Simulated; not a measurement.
# Pd6La9, a composed functional: a self-consistent calculation at fixed positions

Program: an electronic-structure code (development build), plane waves with its own PAW datasets. The cell is a known structure type with other elements put in, then strained and with its atoms displaced. It was generated, and needn't be a real material.

## Input

Lengths are in Å, energies in eV and positions fractional. Keys for the starting density, mixing and convergence are left out.

```yaml
crystal:
  lattice:
    - [4.641025, 2.704632, 5.57697]
    - [-4.571031, 2.61548, 5.562259]
    - [-0.042211, -5.212825, 5.520426]
  atoms:
    - { symbol: Pd, position: [0.645223, 0.446873, 0.086464] }
    - { symbol: Pd, position: [0.092074, 0.630902, 0.440885] }
    - { symbol: Pd, position: [0.444814, 0.087417, 0.634329] }
    - { symbol: Pd, position: [0.348349, 0.54197, 0.922125] }
    - { symbol: Pd, position: [0.912846, 0.361105, 0.537544] }
    - { symbol: Pd, position: [0.553508, 0.909047, 0.356947] }
    - { symbol: La, position: [0.489714, 0.497012, 0.499747] }
    - { symbol: La, position: [0.314445, 0.277342, 0.302046] }
    - { symbol: La, position: [0.719743, 0.715862, 0.693374] }
    - { symbol: La, position: [0.324298, 0.841925, 0.10395] }
    - { symbol: La, position: [0.123706, 0.328212, 0.818225] }
    - { symbol: La, position: [0.832277, 0.103705, 0.339682] }
    - { symbol: La, position: [0.66893, 0.184838, 0.881233] }
    - { symbol: La, position: [0.877942, 0.661404, 0.169426] }
    - { symbol: La, position: [0.16554, 0.877195, 0.668044] }
kpoints:
  mp_grid: { grid: [3, 3, 3], shift: [0.0, 0.0, 0.5] }
magnetization:
  spin_polarized: false
scf:
  occupations: { method: gaussian, width: 0.257 }
  lower_state_search: "off"
hamiltonian:
  pseudopotentials: { kind: paw }
  xc: { exchange: r2scan, correlation: pbe }
basis:
  ecutwfc: 500
```

## Result

- Free energy: -98295.8392 eV per cell, -6553.0559 eV per atom (its zero depends on the PAW datasets)
- Energy extrapolated to zero smearing: -98295.5940 eV per cell
- Valence electrons: 207
- k-points at the start of the run: 14
- Spin: not polarised

Electrons near each atom are the smooth valence density's integral over a sphere (radii in Å: Pd 1.40, La 1.40). The spheres may overlap, only waves up to 11 Å⁻¹ are summed, and the values aren't ionic charges.

| Atom | Electrons |
|---|---|
| Pd 1 | 17.45 |
| Pd 2 | 17.48 |
| Pd 3 | 17.51 |
| Pd 4 | 17.42 |
| Pd 5 | 17.45 |
| Pd 6 | 17.48 |
| La 7 | 8.35 |
| La 8 | 8.36 |
| La 9 | 8.29 |
| La 10 | 8.22 |
| La 11 | 8.26 |
| La 12 | 8.25 |
| La 13 | 8.25 |
| La 14 | 8.24 |
| La 15 | 8.24 |

Long-wave Fourier components of the smooth valence density, as its integral over the cell times exp(-iG·r), in electrons:

| h k l | d, Å | Re | Im |
|---|---|---|---|
| 1 0 0 | 7.251 | -23.8 | -1.20 |
| 0 1 0 | 7.136 | -24.9 | -1.81 |
| 0 0 1 | 7.082 | -26.5 | -2.45 |
| 1 1 0 | 5.757 | -7.98 | 2.82 |
| 0 1 1 | 5.750 | -5.66 | 1.29 |
| 1 0 1 | 5.715 | -3.77 | 0.42 |
| 1 1 1 | 5.553 | 37.4 | 0.31 |
| 1 -1 0 | 4.605 | -29.5 | -1.72 |
| 1 0 -1 | 4.598 | -30.5 | -1.49 |
| 0 1 -1 | 4.522 | -30.2 | -0.46 |
| 1 -1 -1 | 3.890 | 28.3 | -3.54 |
| 1 1 -1 | 3.841 | 32.4 | 0.04 |
| 1 -1 1 | 3.833 | 28.5 | -0.42 |
| 2 1 1 | 3.710 | -9.04 | -0.71 |

This state isn't known to be the ground state.
